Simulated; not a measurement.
# S7KC2In, PBEsol: a self-consistent calculation at fixed positions

Program: an electronic-structure code (development build), plane waves with its own PAW datasets. The cell is a known structure type with other elements put in, then strained and with its atoms displaced. It was generated, and needn't be a real material.

## Input

Lengths are in Å, energies in eV and positions fractional. Keys for the starting density, mixing and convergence are left out.

```yaml
crystal:
  lattice:
    - [4.173053, 4.793374, 0.004508]
    - [4.201416, -4.818272, 0.020414]
    - [0.917868, 0.007173, -5.972738]
  atoms:
    - { symbol: S, position: [0.706735, 0.629733, 0.301052] }
    - { symbol: S, position: [0.381116, 0.302585, 0.720814] }
    - { symbol: S, position: [0.889606, 0.516249, 0.816357] }
    - { symbol: S, position: [0.476107, 0.110253, 0.182552] }
    - { symbol: K, position: [0.909474, 0.078714, 0.488099] }
    - { symbol: C, position: [0.964138, 0.654564, 0.074202] }
    - { symbol: C, position: [0.358094, 0.030037, 0.924244] }
    - { symbol: In, position: [0.509405, 0.501394, 0.004954] }
    - { symbol: S, position: [0.063396, 0.98197, 0.980872] }
    - { symbol: S, position: [0.183175, 0.543736, 0.248302] }
    - { symbol: S, position: [0.457976, 0.846819, 0.728709] }
kpoints:
  mp_grid: { grid: [3, 3, 3], shift: [0.5, 0.0, 0.5] }
magnetization:
  spin_polarized: false
scf:
  occupations: { method: methfessel_paxton, width: 0.043 }
  lower_state_search: "off"
hamiltonian:
  pseudopotentials: { kind: paw }
  xc: pbesol
basis:
  ecutwfc: 420
```

## Result

- Free energy: -13726.6128 eV per cell, -1247.8739 eV per atom (its zero depends on the PAW datasets)
- Energy extrapolated to zero smearing: -13726.6121 eV per cell
- Valence electrons: 72
- k-points at the start of the run: 14
- Spin: not polarised

Electrons near each atom are the smooth valence density's integral over a sphere (radii in Å: S 1.32, K 1.40, C 1.06, In 1.40). The spheres may overlap, only waves up to 11 Å⁻¹ are summed, and the values aren't ionic charges.

| Atom | Electrons |
|---|---|
| S 1 | 5.24 |
| S 2 | 5.26 |
| S 3 | 5.24 |
| S 4 | 5.29 |
| K 5 | 7.81 |
| C 6 | 3.57 |
| C 7 | 3.87 |
| In 8 | 11.71 |
| S 9 | 5.35 |
| S 10 | 5.24 |
| S 11 | 5.30 |

Long-wave Fourier components of the smooth valence density, as its integral over the cell times exp(-iG·r), in electrons:

| h k l | d, Å | Re | Im |
|---|---|---|---|
| 0 1 0 | 6.293 | -6.19 | 0.93 |
| 1 0 0 | 6.254 | -7.78 | -1.08 |
| 0 0 1 | 5.975 | 15.3 | -0.17 |
| 1 -1 0 | 4.806 | 10.1 | -6.41 |
| 0 1 1 | 4.596 | -7.49 | 7.26 |
| 1 0 1 | 4.591 | -7.06 | -8.60 |
| 1 1 0 | 4.141 | 3.13 | -0.89 |
| 0 1 -1 | 4.111 | -12.3 | 0.27 |
| 1 0 -1 | 4.092 | -11.8 | -2.86 |
| 1 -1 1 | 3.751 | 4.92 | -13.8 |
| 1 -1 -1 | 3.739 | 2.88 | -12.3 |
| 1 1 1 | 3.669 | 6.96 | -1.78 |
| 1 1 -1 | 3.188 | -3.52 | -0.49 |
| 0 2 0 | 3.147 | 16.8 | -9.85 |

This state isn't known to be the ground state.
